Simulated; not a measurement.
# Nd2Cl2O4H4, r2SCAN +U: a self-consistent calculation at fixed positions

Program: an electronic-structure code (development build), plane waves with its own PAW datasets. The cell is a known structure type with other elements put in, at an estimated volume. It was generated, and needn't be a real material.

## Input

Lengths are in Å, energies in eV and positions fractional. Keys for the starting density, mixing and convergence are left out.

```yaml
crystal:
  lattice:
    - [6.457785, 0.0, 0.0]
    - [0.0, 3.73504, 0.0]
    - [-1.920526, 0.0, 6.577501]
  atoms:
    - { symbol: Nd, position: [0.28392, 0.25, 0.11139] }
    - { symbol: Nd, position: [0.71608, 0.75, 0.88861] }
    - { symbol: Cl, position: [0.2312, 0.75, 0.4264] }
    - { symbol: Cl, position: [0.7688, 0.25, 0.5736] }
    - { symbol: O, position: [0.1063, 0.75, 0.9087] }
    - { symbol: O, position: [0.8937, 0.25, 0.0913] }
    - { symbol: H, position: [0.1304, 0.75, 0.7686] }
    - { symbol: H, position: [0.8696, 0.25, 0.2314] }
    - { symbol: O, position: [0.5479, 0.75, 0.1612] }
    - { symbol: O, position: [0.4521, 0.25, 0.8388] }
    - { symbol: H, position: [0.6557, 0.75, 0.301] }
    - { symbol: H, position: [0.3443, 0.25, 0.699] }
kpoints:
  mp_grid: { grid: [3, 5, 3], shift: [0.0, 0.0, 0.5] }
magnetization:
  spin_polarized: false
scf:
  occupations: { method: fermi_dirac, width: 0.0245 }
hamiltonian:
  pseudopotentials: { kind: paw }
  xc: r2scan
  hubbard:
    projectors: all-electron-ortho-atomic
    sites:
      - { species: Nd, l: f, u_eff: 2.67 }
      - { species: O, l: p, u_eff: 2.1 }
basis:
  ecutwfc: 500
```

## Result

- Free energy: -19200.2086 eV per cell, -1600.0174 eV per atom (its zero depends on the PAW datasets)
- Energy extrapolated to zero smearing: -19200.1833 eV per cell
- Valence electrons: 70
- k-points at the start of the run: 23 (the crystal's symmetry wasn't imposed)
- Spin: not polarised

Electrons near each atom are the smooth valence density's integral over a sphere (radii in Å: Nd 1.40, Cl 1.28, O 0.95, H 0.66). The spheres may overlap, only waves up to 11 Å⁻¹ are summed, and the values aren't ionic charges.

| Atom | Electrons |
|---|---|
| Nd 1 | 11.36 |
| Nd 2 | 11.36 |
| Cl 3 | 6.25 |
| Cl 4 | 6.25 |
| O 5 | 5.89 |
| O 6 | 5.89 |
| H 7 | 0.92 |
| H 8 | 0.92 |
| O 9 | 5.88 |
| O 10 | 5.88 |
| H 11 | 0.93 |
| H 12 | 0.93 |

Eigenvalues of the Hubbard occupation matrices (for one spin):

- Nd 1 4f: 0.01 0.01 0.01 0.02 0.02 0.51 1.00
- Nd 2 4f: 0.01 0.01 0.01 0.02 0.02 0.51 1.00
- O 5 2p: 0.74 0.89 0.89
- O 6 2p: 0.74 0.89 0.89
- O 9 2p: 0.74 0.89 0.90
- O 10 2p: 0.74 0.89 0.90

Long-wave Fourier components of the smooth valence density, as its integral over the cell times exp(-iG·r), in electrons:

| h k l | d, Å | Re | Im |
|---|---|---|---|
| 0 0 1 | 6.577 | 21.9 | 0.00 |
| 1 0 0 | 6.199 | -5.05 | 0.00 |
| 1 0 -1 | 5.316 | 6.86 | 0.00 |
| 1 0 1 | 3.988 | -9.06 | 0.00 |
| 1 0 -2 | 3.315 | 6.80 | 0.00 |
| 0 0 2 | 3.289 | 5.14 | 0.00 |
| 0 1 1 | 3.248 | -2.71 | 0.00 |
| 0 1 -1 | 3.248 | 2.69 | 0.00 |
| 1 1 0 | 3.199 | -3.03 | 0.00 |
| 1 -1 0 | 3.199 | 3.05 | 0.00 |
| 2 0 -1 | 3.167 | -0.40 | 0.00 |
| 2 0 0 | 3.099 | -10.0 | 0.00 |
| 1 1 -1 | 3.056 | -2.16 | 0.00 |
| 1 -1 -1 | 3.056 | 2.18 | 0.00 |

This state isn't known to be the ground state.
